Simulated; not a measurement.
# O2Cu2Cs2, PBE: a self-consistent calculation at fixed positions

Program: an electronic-structure code (development build), plane waves with its own PAW datasets. The cell is strained, with displaced atoms. It was generated, and needn't be a real material.

## Input

Lengths are in Å, energies in eV and positions fractional. Keys for the starting density, mixing and convergence are left out.

```yaml
crystal:
  lattice:
    - [5.77714, -0.011933, -0.020808]
    - [2.898925, -4.978163, -0.018506]
    - [0.01794, -0.00805, -4.945621]
  atoms:
    - { symbol: O, position: [0.877587, 0.262935, 0.752101] }
    - { symbol: O, position: [0.132291, 0.754922, 0.251517] }
    - { symbol: Cu, position: [0.009893, 0.015287, 0.002186] }
    - { symbol: Cu, position: [0.984711, 0.014571, 0.519849] }
    - { symbol: Cs, position: [0.341349, 0.353605, 0.75484] }
    - { symbol: Cs, position: [0.660907, 0.667627, 0.260685] }
kpoints:
  mp_grid: { grid: [4, 4, 4], shift: [0.0, 0.5, 0.5] }
magnetization:
  spin_polarized: true
  magnetic_field: -11.61
scf:
  occupations: { method: gaussian, width: 0.1421 }
hamiltonian:
  pseudopotentials: { kind: paw }
  xc: pbe
basis:
  ecutwfc: 420
```

## Result

- Free energy: -25727.0440 eV per cell, -4287.8407 eV per atom (its zero depends on the PAW datasets)
- Energy extrapolated to zero smearing: -25727.0440 eV per cell
- Valence electrons: 68
- k-points at the start of the run: 32
- Spin: collinear, with every site's spin moment under 0.01 μB

Electrons near each atom are the smooth valence density's integral over a sphere (radii in Å: O 0.95, Cu 1.40, Cs 1.40). The spheres may overlap, only waves up to 11 Å⁻¹ are summed, and the values aren't ionic charges.

| Atom | Electrons |
|---|---|
| O 1 | 5.80 |
| O 2 | 5.68 |
| Cu 3 | 19.55 |
| Cu 4 | 19.55 |
| Cs 5 | 6.71 |
| Cs 6 | 6.71 |

Long-wave Fourier components of the smooth valence density, as the integral over the cell of the density times exp(-iG·r), in electrons:

| h k l | d, Å | Re | Im |
|---|---|---|---|
| 1 1 0 | 5.004 | 37.0 | -2.92 |
| 1 0 0 | 4.986 | 35.6 | 0.37 |
| 0 1 0 | 4.972 | 27.2 | -2.72 |
| 0 0 1 | 4.946 | -0.06 | 1.87 |
| 1 1 1 | 3.531 | -0.24 | -0.62 |
| 1 0 1 | 3.519 | -0.34 | -0.82 |
| 0 1 1 | 3.512 | 16.8 | 0.20 |
| 1 1 -1 | 3.504 | 0.22 | -3.88 |
| 1 0 -1 | 3.503 | 0.88 | -4.56 |
| 0 1 -1 | 3.501 | -16.4 | -1.23 |
| 2 1 0 | 2.889 | 42.1 | -3.15 |
| 1 2 0 | 2.880 | 26.9 | -4.65 |
| 1 -1 0 | 2.870 | 27.1 | 3.29 |
| 2 2 0 | 2.502 | 23.1 | -3.60 |

This state isn't known to be the ground state.
